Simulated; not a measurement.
# F6CrHg, r2SCAN: a self-consistent calculation at fixed positions

Program: an electronic-structure code (development build), plane waves with its own PAW datasets. The cell is strained, with displaced atoms. It was generated, and needn't be a real material.

## Input

Lengths are in Å, energies in eV and positions fractional. Keys for the starting density, mixing and convergence are left out.

```yaml
crystal:
  lattice:
    - [4.849878, 0.020909, 0.103148]
    - [-2.406831, 4.487872, -0.099027]
    - [0.083574, -3.049689, 4.739758]
  atoms:
    - { symbol: F, position: [0.279638, 0.876082, 0.795103] }
    - { symbol: F, position: [0.941264, 0.178681, 0.781957] }
    - { symbol: F, position: [0.616711, 0.563022, 0.794127] }
    - { symbol: F, position: [0.751386, 0.146952, 0.210874] }
    - { symbol: F, position: [0.070166, 0.803058, 0.208033] }
    - { symbol: F, position: [0.345205, 0.453959, 0.213168] }
    - { symbol: Cr, position: [0.010984, 0.99329, 0.999665] }
    - { symbol: Hg, position: [0.501667, 0.038963, 0.524326] }
kpoints:
  mp_grid: { grid: [4, 5, 4], shift: [0.5, 0.0, 0.5] }
magnetization:
  spin_polarized: false
scf:
  occupations: { method: fermi_dirac }
  lower_state_search: "off"
hamiltonian:
  pseudopotentials: { kind: paw }
  xc: r2scan
basis:
  ecutwfc: 500
```

## Result

- Free energy: -22067.6702 eV per cell, -2758.4588 eV per atom (its zero depends on the PAW datasets)
- Energy extrapolated to zero smearing: -22067.5035 eV per cell
- Valence electrons: 76
- k-points at the start of the run: 40
- Spin: not polarised

Electrons near each atom are the smooth valence density's integral over a sphere (radii in Å: F 0.96, Cr 1.40, Hg 1.40). The spheres may overlap, only waves up to 11 Å⁻¹ are summed, and the values aren't ionic charges.

| Atom | Electrons |
|---|---|
| F 1 | 6.75 |
| F 2 | 6.70 |
| F 3 | 6.75 |
| F 4 | 6.72 |
| F 5 | 6.70 |
| F 6 | 6.73 |
| Cr 7 | 14.49 |
| Hg 8 | 18.54 |

Long-wave Fourier components of the smooth valence density, as its integral over the cell times exp(-iG·r), in electrons:

| h k l | d, Å | Re | Im |
|---|---|---|---|
| 0 0 1 | 4.704 | 4.90 | 2.39 |
| 0 1 -1 | 4.312 | -2.42 | 0.94 |
| 1 0 0 | 4.129 | -2.25 | -1.82 |
| 1 -1 0 | 4.019 | -3.58 | -2.49 |
| 0 1 0 | 3.756 | 25.4 | -2.82 |
| 1 -1 1 | 3.719 | 25.2 | 1.86 |
| 1 0 -1 | 3.619 | 26.0 | 2.67 |
| 0 1 -2 | 2.805 | 20.9 | 1.11 |
| 1 0 1 | 2.759 | 18.7 | -4.50 |
| 1 -1 -1 | 2.655 | 18.0 | 1.61 |
| 1 1 -1 | 2.560 | 0.80 | -1.26 |
| 1 -2 1 | 2.540 | 4.09 | 1.97 |
| 2 -1 0 | 2.423 | 7.10 | 1.43 |
| 1 -1 2 | 2.404 | -2.09 | -1.21 |

This state isn't known to be the ground state.
